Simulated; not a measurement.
# Ir4Cl2, PBE: a self-consistent calculation at fixed positions

Program: an electronic-structure code (development build), plane waves with its own PAW datasets. The cell is a known structure type with other elements put in, then strained and with its atoms displaced. It was generated, and needn't be a real material.

## Input

Lengths are in Å, energies in eV and positions fractional. Keys for the starting density, mixing and convergence are left out.

```yaml
crystal:
  lattice:
    - [-0.156403, 3.573357, 3.509639]
    - [3.81652, -0.317732, 3.670968]
    - [3.618648, 3.536814, -0.119859]
  atoms:
    - { symbol: Ir, position: [0.591429, 0.644533, 0.606084], spin: 1, spin_axis: [1.0, 0.0, 0.0] }
    - { symbol: Ir, position: [0.046287, 0.699221, 0.599605], spin: 1, spin_axis: [-0.5, 0.86602, 0.0] }
    - { symbol: Ir, position: [0.57392, 0.644606, 0.131686], spin: 1, spin_axis: [-0.49999, -0.86603, 0.0] }
    - { symbol: Ir, position: [0.637089, 0.077597, 0.680824], spin: 1, spin_axis: [1.0, 1.0e-05, 0.0] }
    - { symbol: Cl, position: [0.009096, 0.015159, 0.998162] }
    - { symbol: Cl, position: [0.290018, 0.235007, 0.245243] }
kpoints:
  mp_grid: { grid: [4, 4, 4], shift: [0.5, 0.0, 0.5] }
magnetization:
  noncollinear: true
  spin_orbit: false
scf:
  occupations: { method: cold, width: 0.072 }
hamiltonian:
  pseudopotentials: { kind: paw }
  xc: pbe
basis:
  ecutwfc: 420
```

## Result

- Free energy: -49891.6379 eV per cell, -8315.2730 eV per atom (its zero depends on the PAW datasets)
- Energy extrapolated to zero smearing: -49891.6375 eV per cell
- Valence electrons: 82
- k-points at the start of the run: 32
- Spin: spinor wavefunctions
- Total spin moment of the cell: about (1.0, -0.3, 0.0) μB

Electrons near each atom are the smooth valence density's integral over a sphere (radii in Å: Ir 1.40, Cl 1.28). The spheres may overlap, only waves up to 11 Å⁻¹ are summed, and the values aren't ionic charges. The spin moments are the program's own, under a smooth weight round each atom that overlaps its neighbours', so an atom can show some of a neighbour's spin and they needn't add up to the total.

| Atom | Electrons | Spin moment (x, y, z), μB |
|---|---|---|
| Ir 1 | 16.18 | 0.19, -0.05, 0.00 |
| Ir 2 | 16.33 | 0.16, -0.05, 0.00 |
| Ir 3 | 16.13 | 0.22, -0.06, 0.00 |
| Ir 4 | 16.21 | 0.18, -0.05, 0.00 |
| Cl 5 | 6.14 | 0.05, -0.01, 0.00 |
| Cl 6 | 6.11 | 0.03, -0.01, 0.00 |

Long-wave Fourier components of the smooth valence density, as its integral over the cell times exp(-iG·r), in electrons:

| h k l | d, Å | Re | Im |
|---|---|---|---|
| 0 1 0 | 4.551 | -3.13 | 21.7 |
| 1 0 0 | 4.291 | -14.5 | 13.8 |
| 0 0 1 | 4.249 | -12.0 | 12.7 |
| 1 1 1 | 4.063 | -12.0 | -13.4 |
| 0 1 1 | 3.783 | -1.11 | -0.56 |
| 1 0 1 | 3.694 | -11.3 | -0.46 |
| 1 1 0 | 3.642 | 0.34 | -0.09 |
| 1 -1 0 | 2.776 | 9.04 | 1.90 |
| 0 1 -1 | 2.697 | 5.76 | -12.1 |
| 1 2 1 | 2.631 | 5.42 | -5.22 |
| 1 0 -1 | 2.616 | 6.15 | -3.79 |
| 1 1 2 | 2.527 | 4.19 | -5.13 |
| 2 1 1 | 2.501 | 6.37 | -7.82 |
| 0 2 1 | 2.351 | 12.1 | 9.32 |

This state isn't known to be the ground state.
